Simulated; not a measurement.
# N8Zn4Ge4, a composed functional: a self-consistent calculation at fixed positions

Program: an electronic-structure code (development build), plane waves with its own PAW datasets. The cell is strained, with displaced atoms. It was generated, and needn't be a real material.

## Input

Lengths are in Å, energies in eV and positions fractional. Keys for the starting density, mixing and convergence are left out.

```yaml
crystal:
  lattice:
    - [5.314931, -0.009912, 0.048967]
    - [-0.011705, 6.497606, 0.024262]
    - [0.046633, 0.019565, 5.283561]
  atoms:
    - { symbol: "N", position: [0.096908, 0.106838, 0.345016] }
    - { symbol: "N", position: [0.941279, 0.904621, 0.878024] }
    - { symbol: "N", position: [0.434655, 0.653726, 0.823112] }
    - { symbol: "N", position: [0.588894, 0.379833, 0.364954] }
    - { symbol: Zn, position: [0.101008, 0.622865, 0.969822] }
    - { symbol: Zn, position: [0.913185, 0.375989, 0.547259] }
    - { symbol: Zn, position: [0.41709, 0.123312, 0.509838] }
    - { symbol: Zn, position: [0.578465, 0.87663, 0.996515] }
    - { symbol: Ge, position: [0.067727, 0.113458, 0.001351] }
    - { symbol: Ge, position: [0.903863, 0.871381, 0.512805] }
    - { symbol: Ge, position: [0.424761, 0.613095, 0.48332] }
    - { symbol: Ge, position: [0.558436, 0.357403, 0.996197] }
    - { symbol: "N", position: [0.075592, 0.669948, 0.419984] }
    - { symbol: "N", position: [0.896776, 0.362179, 0.907013] }
    - { symbol: "N", position: [0.387301, 0.131732, 0.903478] }
    - { symbol: "N", position: [0.591528, 0.858708, 0.396421] }
kpoints:
  mp_grid: { grid: [4, 3, 4], shift: [0.5, 0.0, 0.5] }
magnetization:
  spin_polarized: false
scf:
  occupations: { method: fermi_dirac }
  lower_state_search: "off"
hamiltonian:
  pseudopotentials: { kind: paw }
  xc: { exchange: r2scan, correlation: pbe }
basis:
  ecutwfc: 500
```

## Result

- Free energy: -33591.3602 eV per cell, -2099.4600 eV per atom (its zero depends on the PAW datasets)
- Energy extrapolated to zero smearing: -33591.3602 eV per cell
- Valence electrons: 144
- k-points at the start of the run: 24
- Spin: not polarised

Electrons near each atom are the smooth valence density's integral over a sphere (radii in Å: N 1.02, Zn 1.40, Ge 1.40). The spheres may overlap, only waves up to 11 Å⁻¹ are summed, and the values aren't ionic charges.

| Atom | Electrons |
|---|---|
| N 1 | 5.04 |
| N 2 | 5.26 |
| N 3 | 5.06 |
| N 4 | 5.02 |
| Zn 5 | 11.65 |
| Zn 6 | 11.76 |
| Zn 7 | 11.93 |
| Zn 8 | 11.99 |
| Ge 9 | 14.95 |
| Ge 10 | 14.49 |
| Ge 11 | 14.20 |
| Ge 12 | 13.85 |
| N 13 | 5.16 |
| N 14 | 5.11 |
| N 15 | 5.22 |
| N 16 | 5.14 |

Long-wave Fourier components of the smooth valence density, as the integral over the cell of the density times exp(-iG·r), in electrons:

| h k l | d, Å | Re | Im |
|---|---|---|---|
| 0 1 0 | 6.497 | 3.19 | 0.35 |
| 1 0 0 | 5.314 | -1.53 | -0.52 |
| 0 0 1 | 5.283 | -0.04 | 5.90 |
| 1 -1 0 | 4.121 | 6.32 | -0.72 |
| 0 1 1 | 4.114 | 2.72 | -10.8 |
| 1 1 0 | 4.106 | 6.66 | 0.92 |
| 0 1 -1 | 4.084 | 3.84 | -6.45 |
| 1 0 1 | 3.781 | 0.68 | 1.09 |
| 1 0 -1 | 3.713 | 1.80 | -6.56 |
| 1 1 1 | 3.272 | 1.48 | -3.26 |
| 1 -1 1 | 3.264 | -2.32 | -5.31 |
| 0 2 0 | 3.249 | -1.54 | 0.50 |
| 1 -1 -1 | 3.235 | -0.34 | 4.56 |
| 1 1 -1 | 3.213 | 2.28 | -0.09 |

This state isn't known to be the ground state.
